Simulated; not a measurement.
# Cu2As2S7, PBE with spin-orbit coupling: a self-consistent calculation at fixed positions

Program: an electronic-structure code (development build), plane waves with its own PAW datasets. The cell is a known structure type with other elements put in, then strained and with its atoms displaced. It was generated, and needn't be a real material.

## Input

Lengths are in Å, energies in eV and positions fractional. Keys for the starting density, mixing and convergence are left out.

```yaml
crystal:
  lattice:
    - [4.274289, 4.987129, -0.001878]
    - [4.286071, -4.997234, -0.003328]
    - [2.030368, -0.003193, -5.511701]
  atoms:
    - { symbol: Cu, position: [0.308268, 0.690909, 0.500729] }
    - { symbol: Cu, position: [0.690845, 0.312177, 0.491903] }
    - { symbol: As, position: [0.20711, 0.210567, 0.088457] }
    - { symbol: As, position: [0.79848, 0.79665, 0.903166] }
    - { symbol: S, position: [0.99882, 0.004409, 0.995166] }
    - { symbol: S, position: [0.384931, 0.386065, 0.77433] }
    - { symbol: S, position: [0.596747, 0.607105, 0.224648] }
    - { symbol: S, position: [0.396213, 0.054077, 0.304511] }
    - { symbol: S, position: [0.946372, 0.604184, 0.71604] }
    - { symbol: S, position: [0.613432, 0.945424, 0.693832] }
    - { symbol: S, position: [0.050659, 0.385312, 0.300892] }
kpoints:
  mp_grid: { grid: [3, 3, 3], shift: [0.5, 0.5, 0.5] }
magnetization:
  noncollinear: true
  spin_orbit: true
scf:
  occupations: { method: fermi_dirac }
hamiltonian:
  pseudopotentials: { kind: paw_fr }
  xc: pbe
basis:
  ecutwfc: 420
```

## Result

- Free energy: -29273.2725 eV per cell, -2661.2066 eV per atom (its zero depends on the PAW datasets)
- Energy extrapolated to zero smearing: -29273.1517 eV per cell
- Valence electrons: 110
- k-points at the start of the run: 14
- Spin: spinor wavefunctions, with every site's spin moment under 0.01 μB

Electrons near each atom are the smooth valence density's integral over a sphere (radii in Å: Cu 1.40, As 1.40, S 1.32). The spheres may overlap, only waves up to 11 Å⁻¹ are summed, and the values aren't ionic charges.

| Atom | Electrons |
|---|---|
| Cu 1 | 18.41 |
| Cu 2 | 18.39 |
| As 3 | 15.21 |
| As 4 | 15.18 |
| S 5 | 5.89 |
| S 6 | 5.66 |
| S 7 | 5.51 |
| S 8 | 5.32 |
| S 9 | 5.44 |
| S 10 | 5.38 |
| S 11 | 5.42 |

Long-wave Fourier components of the smooth valence density, as its integral over the cell times exp(-iG·r), in electrons:

| h k l | d, Å | Re | Im |
|---|---|---|---|
| 0 1 0 | 6.264 | -6.92 | -0.57 |
| 1 0 0 | 6.251 | -6.26 | -0.25 |
| 0 0 1 | 5.511 | -12.5 | 0.04 |
| 1 -1 0 | 4.992 | 4.20 | 0.56 |
| 0 1 1 | 4.836 | 3.73 | 0.28 |
| 1 0 1 | 4.829 | 6.63 | 0.98 |
| 1 1 0 | 4.015 | 3.79 | 0.52 |
| 1 1 1 | 3.963 | -58.7 | -0.71 |
| 1 -1 -1 | 3.700 | 48.1 | -1.00 |
| 1 -1 1 | 3.699 | 47.9 | 1.30 |
| 0 1 -1 | 3.674 | 32.8 | -1.07 |
| 1 0 -1 | 3.672 | 31.9 | -1.50 |
| 0 2 0 | 3.132 | -29.7 | 1.16 |
| 2 0 0 | 3.126 | -29.4 | 0.69 |

This state isn't known to be the ground state.
